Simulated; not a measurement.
# Se16Tl4In8Sb, r2SCAN: a self-consistent calculation at fixed positions

Program: an electronic-structure code (development build), plane waves with its own PAW datasets. The cell is a crystal's, with a point defect. It was generated, and needn't be a real material.

## Input

Lengths are in Å, energies in eV and positions fractional. Keys for the starting density, mixing and convergence are left out.

```yaml
crystal:
  lattice:
    - [-2.968657, 2.957722, 5.88288]
    - [8.958869, 2.660968, 6.053676]
    - [2.671903, 8.592615, -5.890795]
  atoms:
    - { symbol: Se, position: [0.122571, 0.204623, 0.05131] }
    - { symbol: Se, position: [0.619914, 0.697094, 0.050256] }
    - { symbol: Se, position: [0.617421, 0.205865, 0.549382] }
    - { symbol: Se, position: [0.112455, 0.710493, 0.540079] }
    - { symbol: Se, position: [0.107347, 0.047573, 0.432762] }
    - { symbol: Se, position: [0.618471, 0.546727, 0.437001] }
    - { symbol: Se, position: [0.609753, 0.051969, 0.926425] }
    - { symbol: Se, position: [0.114508, 0.54948, 0.935839] }
    - { symbol: Se, position: [0.654069, 0.43352, 0.817475] }
    - { symbol: Se, position: [0.159475, 0.92876, 0.81816] }
    - { symbol: Se, position: [0.159272, 0.434921, 0.316137] }
    - { symbol: Se, position: [0.657582, 0.933529, 0.313809] }
    - { symbol: Se, position: [0.111762, 0.316445, 0.700659] }
    - { symbol: Se, position: [0.605293, 0.81693, 0.699927] }
    - { symbol: Se, position: [0.620711, 0.31479, 0.205138] }
    - { symbol: Se, position: [0.110553, 0.815131, 0.196663] }
    - { symbol: Tl, position: [0.99266, 0.003452, 0.999936] }
    - { symbol: Tl, position: [0.501841, 0.494497, 0.002041] }
    - { symbol: Tl, position: [0.509266, 6.9e-05, 0.498698] }
    - { symbol: Tl, position: [3.6e-05, 0.497817, 0.495417] }
    - { symbol: In, position: [0.993755, 0.126014, 0.625815] }
    - { symbol: In, position: [0.495464, 0.62144, 0.627659] }
    - { symbol: In, position: [0.490952, 0.127354, 0.127608] }
    - { symbol: In, position: [0.005103, 0.624654, 0.128551] }
    - { symbol: In, position: [0.999535, 0.250529, 0.248444] }
    - { symbol: In, position: [0.494941, 0.75425, 0.248629] }
    - { symbol: In, position: [0.496683, 0.248749, 0.750346] }
    - { symbol: In, position: [0.007151, 0.75263, 0.747243] }
    - { symbol: Sb, position: [0.363428, 0.536843, 0.223498] }
kpoints:
  mp_grid: { grid: [3, 2, 2], shift: [0.5, 0.5, 0.5] }
magnetization:
  spin_polarized: false
scf:
  occupations: { method: gaussian, width: 0.1424 }
  lower_state_search: "off"
hamiltonian:
  pseudopotentials: { kind: paw }
  xc: r2scan
basis:
  ecutwfc: 500
```

## Result

- Free energy: -184884.3173 eV per cell, -6375.3213 eV per atom (its zero depends on the PAW datasets)
- Energy extrapolated to zero smearing: -184884.2667 eV per cell
- Valence electrons: 427
- k-points at the start of the run: 6
- Spin: not polarised

Electrons near each atom are the smooth valence density's integral over a sphere (radii in Å: Se 1.40, Tl 1.40, In 1.40, Sb 1.40). The spheres may overlap, only waves up to 11 Å⁻¹ are summed, and the values aren't ionic charges.

| Atom | Electrons |
|---|---|
| Se 1 | 15.12 |
| Se 2 | 15.08 |
| Se 3 | 15.10 |
| Se 4 | 15.05 |
| Se 5 | 15.03 |
| Se 6 | 15.18 |
| Se 7 | 15.06 |
| Se 8 | 15.08 |
| Se 9 | 15.07 |
| Se 10 | 15.06 |
| Se 11 | 15.35 |
| Se 12 | 15.07 |
| Se 13 | 15.07 |
| Se 14 | 15.01 |
| Se 15 | 15.15 |
| Se 16 | 15.11 |
| Tl 17 | 11.41 |
| Tl 18 | 11.51 |
| Tl 19 | 11.40 |
| Tl 20 | 11.48 |
| In 21 | 11.47 |
| In 22 | 11.48 |
| In 23 | 11.48 |
| In 24 | 11.73 |
| In 25 | 11.51 |
| In 26 | 11.53 |
| In 27 | 11.48 |
| In 28 | 11.44 |
| Sb 29 | 13.52 |

Long-wave Fourier components of the smooth valence density, as its integral over the cell times exp(-iG·r), in electrons:

| h k l | d, Å | Re | Im |
|---|---|---|---|
| 0 1 0 | 10.770 | -14.2 | 2.15 |
| 0 0 1 | 10.376 | 2.01 | -15.4 |
| 0 1 1 | 8.087 | 0.56 | 14.4 |
| 0 1 -1 | 6.980 | -6.45 | -13.5 |
| 1 0 0 | 6.843 | -8.28 | -10.3 |
| 1 1 0 | 6.518 | 13.0 | 9.23 |
| 1 0 -1 | 6.498 | 7.44 | -9.58 |
| 1 1 -1 | 5.926 | 3.81 | 9.34 |
| 0 2 0 | 5.385 | 8.05 | -25.7 |
| 1 -1 -1 | 5.261 | -10.9 | -14.6 |
| 1 -1 0 | 5.240 | 3.85 | 9.67 |
| 0 0 2 | 5.188 | -13.3 | -26.9 |
| 1 1 1 | 5.187 | 7.96 | 14.4 |
| 1 0 1 | 5.157 | -11.1 | 0.98 |

This state isn't known to be the ground state.
